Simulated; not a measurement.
# CH3, PBE: a self-consistent calculation at fixed positions

Program: an electronic-structure code (development build), plane waves with its own PAW datasets. The system is an isolated atom, molecule or cluster in a periodic box.

## Input

Lengths are in Å, energies in eV and positions fractional. Keys for the starting density, mixing and convergence are left out.

```yaml
crystal:
  lattice:
    - [9.367895, 0.0, 0.0]
    - [0.0, 8.747912, 0.0]
    - [0.0, 0.0, 8.941535]
  atoms:
    - { symbol: C, position: [0.50103785, 0.472147363, 0.526773243], spin: 1.0 }
    - { symbol: H, position: [0.586461771, 0.523099916, 0.586838616], spin: 0.0 }
    - { symbol: H, position: [0.533390817, 0.453644412, 0.413161384], spin: 0.0 }
    - { symbol: H, position: [0.413538229, 0.546355588, 0.529411326], spin: 0.0 }
kpoints:
  mp_grid: { grid: [1, 1, 1], shift: [0.0, 0.0, 0.0] }
magnetization:
  spin_polarized: true
scf:
  occupations: { method: gaussian, width: 0.1901 }
hamiltonian:
  pseudopotentials: { kind: paw }
  xc: pbe
basis:
  ecutwfc: 420
```

## Result

- Free energy: -296.9467 eV per cell, -74.2367 eV per atom (its zero depends on the PAW datasets)
- Energy extrapolated to zero smearing: -296.9467 eV per cell
- Valence electrons: 7
- k-points at the start of the run: 1
- Spin: collinear
- Total spin moment of the cell: about 1.0 μB

Electrons near each atom are the smooth valence density's integral over a sphere (radii in Å: C 1.06, H 0.66). The spheres may overlap, only waves up to 11 Å⁻¹ are summed, and the values aren't ionic charges. The spin moments are the program's own, from other spheres that don't overlap.

| Atom | Electrons | Spin moment, μB |
|---|---|---|
| C 1 | 4.28 | 0.16 |
| H 2 | 0.91 | 0.00 |
| H 3 | 0.89 | 0.00 |
| H 4 | 0.93 | 0.00 |

Long-wave Fourier components of the smooth valence density, as its integral over the cell times exp(-iG·r), in electrons:

| h k l | d, Å | Re | Im |
|---|---|---|---|
| 1 0 0 | 9.368 | -6.36 | 0.21 |
| 0 0 1 | 8.941 | -6.27 | 0.83 |
| 0 1 0 | 8.748 | -6.42 | -0.58 |
| 1 0 1 | 6.468 | 5.65 | -0.83 |
| 1 0 -1 | 6.468 | 5.76 | 0.59 |
| 1 1 0 | 6.394 | 5.95 | 0.38 |
| 1 -1 0 | 6.394 | 5.73 | -0.78 |
| 0 1 1 | 6.253 | 5.65 | -0.26 |
| 0 1 -1 | 6.253 | 5.87 | 1.28 |
| 1 1 1 | 5.201 | -5.20 | 0.24 |
| 1 1 -1 | 5.201 | -5.52 | -1.02 |
| 1 -1 1 | 5.201 | -5.18 | 1.32 |
| 1 -1 -1 | 5.201 | -5.11 | -0.06 |
| 2 0 0 | 4.684 | 4.77 | -0.36 |

This state isn't known to be the ground state.
